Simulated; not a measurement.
# O6SmClAs4, PBE: a self-consistent calculation at fixed positions

Program: an electronic-structure code (development build), plane waves with its own PAW datasets. The cell is a known structure type with other elements put in, at an estimated volume. It was generated, and needn't be a real material.

## Input

Lengths are in Å, energies in eV and positions fractional. Keys for the starting density, mixing and convergence are left out.

```yaml
crystal:
  lattice:
    - [5.156893, 0.0, 0.0]
    - [-2.578446, 4.466005, 0.0]
    - [0.0, 0.0, 8.719194]
  atoms:
    - { symbol: O, position: [0.5, 0.0, 0.3136] }
    - { symbol: O, position: [0.5, 0.5, 0.3136] }
    - { symbol: O, position: [0.0, 0.5, 0.3136] }
    - { symbol: O, position: [0.0, 0.5, 0.6864] }
    - { symbol: O, position: [0.5, 0.5, 0.6864] }
    - { symbol: O, position: [0.5, 0.0, 0.6864] }
    - { symbol: Sm, position: [0.0, 0.0, 0.5] }
    - { symbol: Cl, position: [0.0, 0.0, 0.0] }
    - { symbol: As, position: [0.3333, 0.6667, 0.20533] }
    - { symbol: As, position: [0.6666, 0.3333, 0.20533] }
    - { symbol: As, position: [0.3333, 0.6667, 0.79467] }
    - { symbol: As, position: [0.6667, 0.3334, 0.79467] }
kpoints:
  mp_grid: { grid: [4, 4, 2], shift: [0.0, 0.0, 0.5] }
magnetization:
  spin_polarized: false
scf:
  occupations: { method: cold, width: 0.2102 }
  lower_state_search: "off"
hamiltonian:
  pseudopotentials: { kind: paw }
  xc: pbe
basis:
  ecutwfc: 420
```

## Result

- Free energy: -32146.6419 eV per cell, -2678.8868 eV per atom (its zero depends on the PAW datasets)
- Energy extrapolated to zero smearing: -32146.5407 eV per cell
- Valence electrons: 119
- k-points at the start of the run: 10
- Spin: not polarised

Electrons near each atom are the smooth valence density's integral over a sphere (radii in Å: O 0.95, Sm 1.40, Cl 1.28, As 1.40). The spheres may overlap, only waves up to 11 Å⁻¹ are summed, and the values aren't ionic charges.

| Atom | Electrons |
|---|---|
| O 1 | 5.87 |
| O 2 | 5.87 |
| O 3 | 5.87 |
| O 4 | 5.87 |
| O 5 | 5.87 |
| O 6 | 5.87 |
| Sm 7 | 13.64 |
| Cl 8 | 6.13 |
| As 9 | 15.42 |
| As 10 | 15.42 |
| As 11 | 15.42 |
| As 12 | 15.42 |

Long-wave Fourier components of the smooth valence density, as its integral over the cell times exp(-iG·r), in electrons:

| h k l | d, Å | Re | Im |
|---|---|---|---|
| 0 0 1 | 8.719 | -5.78 | 0.00 |
| 0 1 0 | 4.466 | -17.9 | 0.00 |
| 1 0 0 | 4.466 | -17.9 | 0.00 |
| 1 -1 0 | 4.466 | -17.9 | -0.01 |
| 0 0 2 | 4.360 | -45.1 | 0.00 |
| 0 1 1 | 3.975 | -8.59 | 0.00 |
| 0 1 -1 | 3.975 | -8.59 | 0.01 |
| 1 0 1 | 3.975 | -8.59 | 0.00 |
| 1 0 -1 | 3.975 | -8.59 | -0.01 |
| 1 -1 1 | 3.975 | -8.59 | 0.00 |
| 1 -1 -1 | 3.975 | -8.59 | 0.00 |
| 0 1 2 | 3.120 | 36.2 | -0.01 |
| 0 1 -2 | 3.120 | 36.2 | 0.00 |
| 1 0 2 | 3.120 | 36.2 | 0.01 |

This state isn't known to be the ground state.
